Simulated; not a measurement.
# Sb2Na2Ag2O, PBE: a self-consistent calculation at fixed positions

Program: an electronic-structure code (development build), plane waves with its own PAW datasets. The cell is a known structure type with other elements put in, at an estimated volume. It was generated, and needn't be a real material.

## Input

Lengths are in Å, energies in eV and positions fractional. Keys for the starting density, mixing and convergence are left out.

```yaml
crystal:
  lattice:
    - [0.0, 4.313762, 0.0]
    - [4.313762, 0.0, 0.0]
    - [2.156881, 2.156881, -8.600269]
  atoms:
    - { symbol: Sb, position: [0.12149, 0.12149, 0.75702] }
    - { symbol: Sb, position: [0.87851, 0.87851, 0.24298] }
    - { symbol: Na, position: [0.3188, 0.3188, 0.3624] }
    - { symbol: Na, position: [0.6812, 0.6812, 0.6376] }
    - { symbol: Ag, position: [0.5, 0.0, 0.0] }
    - { symbol: Ag, position: [0.0, 0.5, 0.0] }
    - { symbol: O, position: [0.5, 0.5, 0.0] }
kpoints:
  mp_grid: { grid: [4, 4, 2], shift: [0.5, 0.5, 0.5] }
magnetization:
  spin_polarized: false
scf:
  occupations: { method: fermi_dirac }
  lower_state_search: "off"
hamiltonian:
  pseudopotentials: { kind: paw }
  xc: pbe
basis:
  ecutwfc: 420
```

## Result

- Free energy: -31688.1944 eV per cell, -4526.8849 eV per atom (its zero depends on the PAW datasets)
- Energy extrapolated to zero smearing: -31688.1113 eV per cell
- Valence electrons: 92
- k-points at the start of the run: 10
- Spin: not polarised

Electrons near each atom are the smooth valence density's integral over a sphere (radii in Å: Sb 1.40, Na 1.40, Ag 1.40, O 0.95). The spheres may overlap, only waves up to 11 Å⁻¹ are summed, and the values aren't ionic charges.

| Atom | Electrons |
|---|---|
| Sb 1 | 13.04 |
| Sb 2 | 13.04 |
| Na 3 | 8.24 |
| Na 4 | 8.24 |
| Ag 5 | 18.10 |
| Ag 6 | 18.10 |
| O 7 | 5.57 |

Long-wave Fourier components of the smooth valence density, as its integral over the cell times exp(-iG·r), in electrons:

| h k l | d, Å | Re | Im |
|---|---|---|---|
| 0 0 1 | 8.600 | 31.9 | 0.00 |
| 0 0 2 | 4.300 | 11.0 | 0.00 |
| 0 1 0 | 4.184 | 4.63 | 0.00 |
| 0 1 1 | 4.184 | 4.63 | 0.00 |
| 1 0 0 | 4.184 | 4.63 | 0.00 |
| 1 0 1 | 4.184 | 4.63 | 0.00 |
| 0 1 2 | 3.447 | -4.35 | 0.00 |
| 0 1 -1 | 3.447 | -4.35 | 0.00 |
| 1 0 2 | 3.447 | -4.35 | 0.00 |
| 1 0 -1 | 3.447 | -4.35 | 0.00 |
| 1 1 1 | 3.050 | 10.3 | 0.00 |
| 1 -1 0 | 3.050 | 10.3 | 0.00 |
| 1 1 0 | 2.875 | -27.8 | 0.00 |
| 1 1 2 | 2.875 | -27.8 | 0.00 |

This state isn't known to be the ground state.
